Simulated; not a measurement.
# W2Ge4, PBE: a self-consistent calculation at fixed positions

Program: an electronic-structure code (development build), plane waves with its own PAW datasets. The cell is strained, with displaced atoms. It was generated, and needn't be a real material.

## Input

Lengths are in Å, energies in eV and positions fractional. Keys for the starting density, mixing and convergence are left out.

```yaml
crystal:
  lattice:
    - [-0.008609, 6.6867, -0.00446]
    - [3.339215, -0.004305, -0.001014]
    - [1.668818, 1.672518, -4.483011]
  atoms:
    - { symbol: W, position: [0.937, 0.98807, 0.028288] }
    - { symbol: W, position: [0.469341, 0.029485, 0.024192] }
    - { symbol: Ge, position: [0.20059, 0.353264, 0.310676] }
    - { symbol: Ge, position: [0.6644, 0.32706, 0.318221] }
    - { symbol: Ge, position: [0.327918, 0.620156, 0.655218] }
    - { symbol: Ge, position: [0.836962, 0.674199, 0.725314] }
kpoints:
  mp_grid: { grid: [3, 6, 4], shift: [0.5, 0.5, 0.5] }
magnetization:
  spin_polarized: false
scf:
  occupations: { method: gaussian, width: 0.1223 }
  lower_state_search: "off"
hamiltonian:
  pseudopotentials: { kind: paw }
  xc: pbe
basis:
  ecutwfc: 420
```

## Result

- Free energy: -37946.8704 eV per cell, -6324.4784 eV per atom (its zero depends on the PAW datasets)
- Energy extrapolated to zero smearing: -37946.8595 eV per cell
- Valence electrons: 84
- k-points at the start of the run: 36
- Spin: not polarised

Electrons near each atom are the smooth valence density's integral over a sphere (radii in Å: W 1.40, Ge 1.40). The spheres may overlap, only waves up to 11 Å⁻¹ are summed, and the values aren't ionic charges.

| Atom | Electrons |
|---|---|
| W 1 | 12.56 |
| W 2 | 12.47 |
| Ge 3 | 13.21 |
| Ge 4 | 13.29 |
| Ge 5 | 13.00 |
| Ge 6 | 13.27 |

Long-wave Fourier components of the smooth valence density, as its integral over the cell times exp(-iG·r), in electrons:

| h k l | d, Å | Re | Im |
|---|---|---|---|
| 1 0 0 | 6.262 | -2.68 | 0.83 |
| 0 0 1 | 4.481 | 2.94 | -3.67 |
| 1 0 1 | 4.458 | 0.51 | 9.52 |
| 1 0 -1 | 3.158 | 4.18 | 2.07 |
| 2 0 1 | 3.134 | -6.27 | 8.84 |
| 2 0 0 | 3.131 | -10.4 | 11.0 |
| 0 1 1 | 3.130 | -5.80 | -2.66 |
| 0 1 0 | 3.128 | -7.09 | -1.94 |
| 1 -1 0 | 2.950 | 3.13 | 0.32 |
| 1 1 1 | 2.944 | -4.24 | -2.26 |
| 1 -1 -1 | 2.674 | 0.53 | -5.62 |
| 1 1 0 | 2.669 | -0.66 | 9.85 |
| 1 0 2 | 2.393 | -6.31 | -1.21 |
| 2 -1 0 | 2.366 | 40.8 | 1.97 |

This state isn't known to be the ground state.
